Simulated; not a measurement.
# Na2O, PBE: a self-consistent calculation at fixed positions

Program: an electronic-structure code (development build), plane waves with its own PAW datasets. The cell is a known structure type with other elements put in, at an estimated volume. It was generated, and needn't be a real material.

## Input

Lengths are in Å, energies in eV and positions fractional. Keys for the starting density, mixing and convergence are left out.

```yaml
crystal:
  lattice:
    - [1.706416, 2.955596, 0.0]
    - [-1.706416, 2.955596, 0.0]
    - [0.0, -1.970398, 5.075947]
  atoms:
    - { symbol: Na, position: [0.256, 0.256, 0.768] }
    - { symbol: Na, position: [0.744, 0.744, 0.232] }
    - { symbol: O, position: [0.0, 0.0, 0.0] }
kpoints:
  mp_grid: { grid: [6, 6, 4], shift: [0.5, 0.5, 0.5] }
magnetization:
  spin_polarized: false
scf:
  occupations: { method: fermi_dirac }
  lower_state_search: "off"
hamiltonian:
  pseudopotentials: { kind: paw }
  xc: pbe
basis:
  ecutwfc: 420
```

## Result

- Free energy: -3540.6644 eV per cell, -1180.2215 eV per atom (its zero depends on the PAW datasets)
- Energy extrapolated to zero smearing: -3540.6523 eV per cell
- Valence electrons: 24
- k-points at the start of the run: 42
- Spin: not polarised

Electrons near each atom are the smooth valence density's integral over a sphere (radii in Å: Na 1.40, O 0.95). The spheres may overlap, only waves up to 11 Å⁻¹ are summed, and the values aren't ionic charges.

| Atom | Electrons |
|---|---|
| Na 1 | 8.47 |
| Na 2 | 8.47 |
| O 3 | 5.55 |

Long-wave Fourier components of the smooth valence density, as the integral over the cell of the density times exp(-iG·r), in electrons:

| h k l | d, Å | Re | Im |
|---|---|---|---|
| 0 0 1 | 5.076 | 7.68 | 0.00 |
| 0 1 0 | 2.901 | 3.99 | 0.00 |
| 1 0 0 | 2.901 | 3.99 | 0.00 |
| 1 1 -1 | 2.901 | 3.99 | 0.00 |
| 0 1 -1 | 2.755 | -8.56 | 0.00 |
| 1 0 -1 | 2.755 | -8.56 | 0.00 |
| 1 1 0 | 2.755 | -8.56 | 0.00 |
| 0 0 2 | 2.538 | -8.18 | 0.00 |
| 0 1 1 | 2.335 | 15.3 | 0.00 |
| 1 0 1 | 2.335 | 15.3 | 0.00 |
| 1 1 -2 | 2.335 | 15.3 | 0.00 |
| 0 1 -2 | 2.121 | 1.13 | 0.00 |
| 1 0 -2 | 2.121 | 1.13 | 0.00 |
| 1 1 1 | 2.121 | 1.13 | 0.00 |

This state isn't known to be the ground state.
